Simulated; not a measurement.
# Er2N2, r2SCAN +U: a self-consistent calculation at fixed positions

Program: an electronic-structure code (development build), plane waves with its own PAW datasets. The cell matches entry 1527646 of the Crystallography Open Database, at 0.995 times its volume per atom.

## Input

Lengths are in Å, energies in eV and positions fractional. Keys for the starting density, mixing and convergence are left out.

```yaml
crystal:
  lattice:
    - [2.419996, 2.419996, 4.839992]
    - [-2.419996, 2.419996, 0.0]
    - [2.419996, 2.419996, 0.0]
  atoms:
    - { symbol: Er, position: [0.0, 0.0, 0.0], spin: 3.0 }
    - { symbol: Er, position: [0.5, 0.5, 0.0], spin: 3.0 }
    - { symbol: "N", position: [0.0, 0.5, 0.5], spin: 0.0 }
    - { symbol: "N", position: [0.5, 0.0, 0.5], spin: 0.0 }
kpoints:
  mp_grid: { grid: [4, 5, 6], shift: [0.5, 0.0, 0.0] }
magnetization:
  spin_polarized: true
scf:
  occupations: { method: fermi_dirac, width: 0.0167 }
hamiltonian:
  pseudopotentials: { kind: paw }
  xc: r2scan
  hubbard:
    projectors: all-electron-ortho-atomic
    sites: [{ species: Er, l: f, u_eff: 2.93 }]
    double_counting: amf
basis:
  ecutwfc: 500
```

## Result

- Free energy: -24981.6037 eV per cell, -6245.4009 eV per atom (its zero depends on the PAW datasets)
- Energy extrapolated to zero smearing: -24981.6037 eV per cell
- Valence electrons: 54
- k-points at the start of the run: 60 (the crystal's symmetry wasn't imposed)
- Spin: collinear
- Total spin moment of the cell: about 6.0 μB

Electrons near each atom are the smooth valence density's integral over a sphere (radii in Å: Er 1.40, N 1.02). The spheres may overlap, only waves up to 11 Å⁻¹ are summed, and the values aren't ionic charges. The spin moments are the program's own, from other spheres that don't overlap.

| Atom | Electrons | Spin moment, μB |
|---|---|---|
| Er 1 | 19.98 | 2.99 |
| Er 2 | 19.98 | 2.99 |
| N 3 | 4.90 | -0.04 |
| N 4 | 4.90 | -0.04 |

Long-wave Fourier components of the smooth valence density, as its integral over the cell times exp(-iG·r), in electrons:

| h k l | d, Å | Re | Im |
|---|---|---|---|
| 0 0 1 | 2.794 | 20.8 | 0.00 |
| 1 1 0 | 2.794 | 20.8 | 0.00 |
| 1 -1 0 | 2.794 | 20.8 | 0.00 |
| 2 0 1 | 2.794 | 20.8 | 0.00 |
| 1 1 1 | 2.420 | 30.2 | 0.00 |
| 1 -1 1 | 2.420 | 30.2 | 0.00 |
| 2 0 0 | 2.420 | 30.2 | 0.00 |
| 3 1 1 | 1.711 | 19.2 | 0.00 |
| 3 -1 1 | 1.711 | 19.2 | 0.00 |
| 0 2 0 | 1.711 | 19.2 | 0.00 |
| 1 1 -1 | 1.711 | 19.2 | 0.00 |
| 1 -1 -1 | 1.711 | 19.2 | 0.00 |
| 2 0 2 | 1.711 | 19.2 | 0.00 |
| 0 2 1 | 1.459 | 10.7 | 0.00 |

This state isn't known to be the ground state. An open f shell has many self-consistent states, and a run often ends in a higher one.
